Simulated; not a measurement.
# O8Cd2Mo2, r2SCAN: a self-consistent calculation at fixed positions

Program: an electronic-structure code (development build), plane waves with its own PAW datasets. The cell is a slab in vacuum. It was generated, and needn't be a real material.

## Input

Lengths are in Å, energies in eV and positions fractional. Keys for the starting density, mixing and convergence are left out.

```yaml
crystal:
  lattice:
    - [6.758281, 0.0, 0.0]
    - [1.934836, -4.678321, 0.0]
    - [0.0, 0.0, 12.801284]
  atoms:
    - { symbol: O, position: [0.143623, 0.171836, 0.319282] }
    - { symbol: O, position: [0.582533, 0.061988, 0.262749] }
    - { symbol: O, position: [0.028102, 0.731694, 0.213216] }
    - { symbol: O, position: [0.37994, 0.453288, 0.078983] }
    - { symbol: O, position: [0.744081, 0.884937, 0.058146] }
    - { symbol: O, position: [0.284788, 0.019753, 0.09896] }
    - { symbol: O, position: [0.840811, 0.332122, 0.158338] }
    - { symbol: O, position: [0.476761, 0.608138, 0.285117] }
    - { symbol: Cd, position: [0.049442, 0.47295, 0.04718] }
    - { symbol: Cd, position: [0.818248, 0.585475, 0.321059] }
    - { symbol: Mo, position: [0.224422, 0.883926, 0.22509] }
    - { symbol: Mo, position: [0.633574, 0.192643, 0.138014] }
kpoints:
  mp_grid: { grid: [3, 4, 1], shift: [0.0, 0.0, 0.0] }
magnetization:
  spin_polarized: false
scf:
  occupations: { method: fermi_dirac }
  lower_state_search: "off"
hamiltonian:
  pseudopotentials: { kind: paw }
  xc: r2scan
basis:
  ecutwfc: 500
```

## Result

- Free energy: -31018.2372 eV per cell, -2584.8531 eV per atom (its zero depends on the PAW datasets)
- Energy extrapolated to zero smearing: -31018.2371 eV per cell
- Valence electrons: 116
- k-points at the start of the run: 7
- Spin: not polarised

Electrons near each atom are the smooth valence density's integral over a sphere (radii in Å: O 0.95, Cd 1.40, Mo 1.40). The spheres may overlap, only waves up to 11 Å⁻¹ are summed, and the values aren't ionic charges.

| Atom | Electrons |
|---|---|
| O 1 | 5.67 |
| O 2 | 5.67 |
| O 3 | 5.77 |
| O 4 | 5.67 |
| O 5 | 5.72 |
| O 6 | 5.65 |
| O 7 | 5.75 |
| O 8 | 5.63 |
| Cd 9 | 18.49 |
| Cd 10 | 18.42 |
| Mo 11 | 13.68 |
| Mo 12 | 13.85 |

Long-wave Fourier components of the smooth valence density, as its integral over the cell times exp(-iG·r), in electrons:

| h k l | d, Å | Re | Im |
|---|---|---|---|
| 0 0 1 | 12.801 | 36.9 | -83.0 |
| 0 0 2 | 6.401 | -22.2 | -25.4 |
| 1 0 0 | 6.245 | 14.1 | 5.25 |
| 1 0 1 | 5.613 | 12.3 | -12.0 |
| 1 0 -1 | 5.613 | 0.33 | -1.06 |
| 1 1 0 | 4.705 | -17.9 | -3.73 |
| 0 1 0 | 4.678 | -14.6 | 1.42 |
| 1 0 2 | 4.470 | -0.80 | -3.63 |
| 1 0 -2 | 4.470 | 14.2 | -6.77 |
| 1 1 1 | 4.416 | -14.5 | 20.4 |
| 1 1 -1 | 4.416 | 1.73 | 10.5 |
| 0 1 1 | 4.394 | 0.07 | -4.74 |
| 0 1 -1 | 4.394 | -8.75 | -14.2 |
| 0 0 3 | 4.267 | 15.3 | -6.23 |

This state isn't known to be the ground state.
